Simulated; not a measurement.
# Cl6Ir2, B3LYP: a self-consistent calculation at fixed positions

Program: an electronic-structure code (development build), plane waves with its own PAW datasets. The cell is a known structure type with other elements put in, at an estimated volume. It was generated, and needn't be a real material.

## Input

Lengths are in Å, energies in eV and positions fractional. Keys for the starting density, mixing and convergence are left out.

```yaml
crystal:
  lattice:
    - [6.110948, 0.0, 0.0]
    - [3.055474, -5.325255, 0.0]
    - [1.971693, 0.0, -5.825101]
  atoms:
    - { symbol: Cl, position: [0.419, 0.656, 0.228] }
    - { symbol: Cl, position: [0.925, 0.656, 0.772] }
    - { symbol: Cl, position: [0.581, 0.344, 0.772] }
    - { symbol: Cl, position: [0.075, 0.344, 0.228] }
    - { symbol: Ir, position: [0.167, 0.666, 0.0] }
    - { symbol: Ir, position: [0.833, 0.334, 0.0] }
    - { symbol: Cl, position: [0.233, 0.0, 0.774] }
    - { symbol: Cl, position: [0.767, 0.0, 0.226] }
kpoints:
  mp_grid: { grid: [3, 2, 2], shift: [0, 0, 0] }
magnetization:
  spin_polarized: false
scf:
  occupations: { method: fermi_dirac }
hamiltonian:
  pseudopotentials: { kind: paw }
  xc: b3lyp
basis:
  ecutwfc: 420
```

## Result

The hybrid ran on the mesh above. Its free energy and density were then corrected to a 4×4×3 mesh, by adding the change that a BLYP run showed between the two meshes.

- Free energy: -30411.2014 eV per cell, -3801.4002 eV per atom (its zero depends on the PAW datasets)
- Valence electrons: 76
- k-points at the start of the run: 8
- Spin: not polarised

Electrons near each atom are the smooth valence density's integral over a sphere (radii in Å: Cl 1.28, Ir 1.40). The spheres may overlap, only waves up to 11 Å⁻¹ are summed, and the values aren't ionic charges.

| Atom | Electrons |
|---|---|
| Cl 1 | 6.27 |
| Cl 2 | 6.27 |
| Cl 3 | 6.27 |
| Cl 4 | 6.27 |
| Ir 5 | 15.89 |
| Ir 6 | 15.89 |
| Cl 7 | 6.24 |
| Cl 8 | 6.24 |

Long-wave Fourier components of the smooth valence density, as its integral over the cell times exp(-iG·r), in electrons:

| h k l | d, Å | Re | Im |
|---|---|---|---|
| 0 0 1 | 5.825 | 33.8 | 0.00 |
| 0 1 0 | 5.325 | -15.3 | 0.00 |
| 1 0 0 | 5.086 | 15.0 | 0.00 |
| 1 1 0 | 5.086 | 15.0 | 0.00 |
| 1 0 1 | 4.512 | 13.6 | 0.00 |
| 1 1 1 | 4.512 | 13.6 | 0.00 |
| 0 1 1 | 3.930 | -12.1 | 0.00 |
| 0 1 -1 | 3.930 | -12.1 | 0.00 |
| 1 0 -1 | 3.387 | 10.6 | 0.00 |
| 1 1 -1 | 3.387 | 10.6 | 0.00 |
| 1 2 0 | 3.026 | -19.5 | 0.00 |
| 1 -1 0 | 3.026 | -19.5 | 0.00 |
| 2 1 1 | 3.004 | 17.8 | 0.00 |
| 0 0 2 | 2.913 | 0.22 | 0.00 |

This state isn't known to be the ground state.
